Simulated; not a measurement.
# Cs2NaF6Mo, a composed functional: a self-consistent calculation at fixed positions

Program: an electronic-structure code (development build), plane waves with its own PAW datasets. The cell is a known structure type with other elements put in, at an estimated volume. It was generated, and needn't be a real material.

## Input

Lengths are in Å, energies in eV and positions fractional. Keys for the starting density, mixing and convergence are left out.

```yaml
crystal:
  lattice:
    - [0.0, 4.472976, 4.472976]
    - [4.472976, 0.0, 4.472976]
    - [4.472976, 4.472976, 0.0]
  atoms:
    - { symbol: Cs, position: [0.25, 0.25, 0.25] }
    - { symbol: Cs, position: [0.75, 0.75, 0.75] }
    - { symbol: Na, position: [0.5, 0.5, 0.5] }
    - { symbol: F, position: [0.76, 0.24, 0.24] }
    - { symbol: F, position: [0.24, 0.76, 0.24] }
    - { symbol: F, position: [0.24, 0.76, 0.76] }
    - { symbol: F, position: [0.76, 0.24, 0.76] }
    - { symbol: F, position: [0.24, 0.24, 0.76] }
    - { symbol: F, position: [0.76, 0.76, 0.24] }
    - { symbol: Mo, position: [0.0, 0.0, 0.0] }
kpoints:
  mp_grid: { grid: [4, 4, 4], shift: [0.0, 0.0, 0.0] }
magnetization:
  spin_polarized: false
scf:
  occupations: { method: fermi_dirac, width: 0.0461 }
  lower_state_search: "off"
hamiltonian:
  pseudopotentials: { kind: paw }
  xc: { exchange: r2scan, correlation: pbesol }
basis:
  ecutwfc: 500
```

## Result

- Free energy: -22734.7101 eV per cell, -2273.4710 eV per atom (its zero depends on the PAW datasets)
- Energy extrapolated to zero smearing: -22734.6194 eV per cell
- Valence electrons: 83
- k-points at the start of the run: 8
- Spin: not polarised

Electrons near each atom are the smooth valence density's integral over a sphere (radii in Å: Cs 1.40, Na 1.40, F 0.96, Mo 1.40). The spheres may overlap, only waves up to 11 Å⁻¹ are summed, and the values aren't ionic charges.

| Atom | Electrons |
|---|---|
| Cs 1 | 6.71 |
| Cs 2 | 6.71 |
| Na 3 | 8.34 |
| F 4 | 6.73 |
| F 5 | 6.73 |
| F 6 | 6.73 |
| F 7 | 6.73 |
| F 8 | 6.73 |
| F 9 | 6.73 |
| Mo 10 | 12.32 |

Long-wave Fourier components of the smooth valence density, as its integral over the cell times exp(-iG·r), in electrons:

| h k l | d, Å | Re | Im |
|---|---|---|---|
| 0 0 1 | 5.165 | 5.54 | 0.00 |
| 0 1 0 | 5.165 | 5.54 | 0.00 |
| 1 0 0 | 5.165 | 5.54 | 0.00 |
| 1 1 1 | 5.165 | 5.54 | 0.00 |
| 0 1 1 | 4.473 | 20.1 | 0.00 |
| 1 0 1 | 4.473 | 20.1 | 0.00 |
| 1 1 0 | 4.473 | 20.1 | 0.00 |
| 0 1 -1 | 3.163 | 10.2 | 0.00 |
| 1 0 -1 | 3.163 | 10.2 | 0.00 |
| 1 1 2 | 3.163 | 10.2 | 0.00 |
| 1 2 1 | 3.163 | 10.2 | 0.00 |
| 1 -1 0 | 3.163 | 10.2 | 0.00 |
| 2 1 1 | 3.163 | 10.2 | 0.00 |
| 0 1 2 | 2.697 | -0.21 | 0.00 |

This state isn't known to be the ground state.
